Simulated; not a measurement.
# Mg2Pd4La4, PBE: a self-consistent calculation at fixed positions

Program: an electronic-structure code (development build), plane waves with its own PAW datasets. The cell is a known structure type with other elements put in, at an estimated volume. It was generated, and needn't be a real material.

## Input

Lengths are in Å, energies in eV and positions fractional. Keys for the starting density, mixing and convergence are left out.

```yaml
crystal:
  lattice:
    - [7.905884, 0.0, 0.0]
    - [0.0, 7.905884, 0.0]
    - [0.0, 0.0, 3.945374]
  atoms:
    - { symbol: Mg, position: [0.0, 0.0, 0.0] }
    - { symbol: Mg, position: [0.5, 0.5, 0.0] }
    - { symbol: Pd, position: [0.36806, 0.86806, 0.0] }
    - { symbol: Pd, position: [0.13194, 0.36806, 0.0] }
    - { symbol: Pd, position: [0.63194, 0.13194, 0.0] }
    - { symbol: Pd, position: [0.86806, 0.63194, 0.0] }
    - { symbol: La, position: [0.16867, 0.66867, 0.5] }
    - { symbol: La, position: [0.33133, 0.16867, 0.5] }
    - { symbol: La, position: [0.83133, 0.33133, 0.5] }
    - { symbol: La, position: [0.66867, 0.83133, 0.5] }
kpoints:
  mp_grid: { grid: [3, 3, 5], shift: [0.0, 0.0, 0.0] }
magnetization:
  spin_polarized: false
scf:
  occupations: { method: fermi_dirac }
  lower_state_search: "off"
hamiltonian:
  pseudopotentials: { kind: paw }
  xc: pbe
basis:
  ecutwfc: 420
```

## Result

- Free energy: -56746.6665 eV per cell, -5674.6667 eV per atom (its zero depends on the PAW datasets)
- Energy extrapolated to zero smearing: -56746.5441 eV per cell
- Valence electrons: 136
- k-points at the start of the run: 9
- Spin: not polarised

Electrons near each atom are the smooth valence density's integral over a sphere (radii in Å: Mg 1.40, Pd 1.40, La 1.40). The spheres may overlap, only waves up to 11 Å⁻¹ are summed, and the values aren't ionic charges.

| Atom | Electrons |
|---|---|
| Mg 1 | 8.88 |
| Mg 2 | 8.88 |
| Pd 3 | 17.33 |
| Pd 4 | 17.33 |
| Pd 5 | 17.33 |
| Pd 6 | 17.33 |
| La 7 | 8.24 |
| La 8 | 8.24 |
| La 9 | 8.24 |
| La 10 | 8.24 |

Long-wave Fourier components of the smooth valence density, as its integral over the cell times exp(-iG·r), in electrons:

| h k l | d, Å | Re | Im |
|---|---|---|---|
| 1 1 0 | 5.590 | -18.8 | 0.00 |
| 1 -1 0 | 5.590 | -18.8 | 0.00 |
| 0 2 0 | 3.953 | -1.28 | 0.00 |
| 2 0 0 | 3.953 | -1.28 | 0.00 |
| 0 0 1 | 3.945 | 48.2 | 0.00 |
| 1 2 0 | 3.536 | 23.3 | 0.00 |
| 1 -2 0 | 3.536 | -23.3 | 0.00 |
| 2 1 0 | 3.536 | -23.3 | 0.00 |
| 2 -1 0 | 3.536 | 23.3 | 0.00 |
| 1 1 1 | 3.223 | -3.54 | 0.00 |
| 1 1 -1 | 3.223 | -3.54 | 0.00 |
| 1 -1 1 | 3.223 | -3.54 | 0.00 |
| 1 -1 -1 | 3.223 | -3.54 | 0.00 |
| 2 2 0 | 2.795 | 17.8 | 0.00 |

This state isn't known to be the ground state.
